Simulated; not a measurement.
# Ge6Ti6Sc, a composed functional: a self-consistent calculation at fixed positions

Program: an electronic-structure code (development build), plane waves with its own PAW datasets. The cell is a known structure type with other elements put in, at an estimated volume. It was generated, and needn't be a real material.

## Input

Lengths are in Å, energies in eV and positions fractional. Keys for the starting density, mixing and convergence are left out.

```yaml
crystal:
  lattice:
    - [5.19068, 0.0, 0.0]
    - [-2.59534, 4.495264, 0.0]
    - [0.0, 0.0, 8.122444]
  atoms:
    - { symbol: Ge, position: [0.0, 0.0, 0.166] }
    - { symbol: Ge, position: [0.0, 0.0, 0.834] }
    - { symbol: Ti, position: [0.5, 0.0, 0.252] }
    - { symbol: Ti, position: [0.5, 0.5, 0.252] }
    - { symbol: Ti, position: [0.0, 0.5, 0.252] }
    - { symbol: Ti, position: [0.0, 0.5, 0.748] }
    - { symbol: Ti, position: [0.5, 0.5, 0.748] }
    - { symbol: Ti, position: [0.5, 0.0, 0.748] }
    - { symbol: Sc, position: [0.0, 0.0, 0.5] }
    - { symbol: Ge, position: [0.3333, 0.6667, 0.0] }
    - { symbol: Ge, position: [0.6666, 0.3333, 0.0] }
    - { symbol: Ge, position: [0.3333, 0.6667, 0.5] }
    - { symbol: Ge, position: [0.6666, 0.3333, 0.5] }
kpoints:
  mp_grid: { grid: [4, 4, 3], shift: [0.0, 0.0, 0.5] }
magnetization:
  spin_polarized: false
scf:
  occupations: { method: cold, width: 0.0218 }
  lower_state_search: "off"
hamiltonian:
  pseudopotentials: { kind: paw }
  xc: { exchange: rpw86, correlation: pbe }
basis:
  ecutwfc: 420
```

## Result

- Free energy: -43239.5107 eV per cell, -3326.1162 eV per atom (its zero depends on the PAW datasets)
- Energy extrapolated to zero smearing: -43239.5111 eV per cell
- Valence electrons: 167
- k-points at the start of the run: 14
- Spin: not polarised

Electrons near each atom are the smooth valence density's integral over a sphere (radii in Å: Ge 1.40, Ti 1.40, Sc 1.40). The spheres may overlap, only waves up to 11 Å⁻¹ are summed, and the values aren't ionic charges.

| Atom | Electrons |
|---|---|
| Ge 1 | 13.21 |
| Ge 2 | 13.21 |
| Ti 3 | 11.53 |
| Ti 4 | 11.53 |
| Ti 5 | 11.53 |
| Ti 6 | 11.53 |
| Ti 7 | 11.53 |
| Ti 8 | 11.53 |
| Sc 9 | 9.68 |
| Ge 10 | 13.38 |
| Ge 11 | 13.38 |
| Ge 12 | 13.56 |
| Ge 13 | 13.56 |

Long-wave Fourier components of the smooth valence density, as its integral over the cell times exp(-iG·r), in electrons:

| h k l | d, Å | Re | Im |
|---|---|---|---|
| 0 0 1 | 8.122 | 2.39 | 0.00 |
| 0 1 0 | 4.495 | -10.5 | 0.00 |
| 1 0 0 | 4.495 | -10.5 | -0.01 |
| 1 -1 0 | 4.495 | -10.5 | -0.01 |
| 0 0 2 | 4.061 | -12.4 | 0.00 |
| 0 1 1 | 3.933 | 3.66 | 0.00 |
| 0 1 -1 | 3.933 | 3.66 | 0.00 |
| 1 0 1 | 3.933 | 3.66 | 0.00 |
| 1 0 -1 | 3.933 | 3.66 | 0.00 |
| 1 -1 1 | 3.933 | 3.66 | 0.00 |
| 1 -1 -1 | 3.933 | 3.66 | 0.00 |
| 0 1 2 | 3.014 | -7.89 | 0.00 |
| 0 1 -2 | 3.014 | -7.89 | 0.00 |
| 1 0 2 | 3.014 | -7.90 | -0.01 |

This state isn't known to be the ground state.
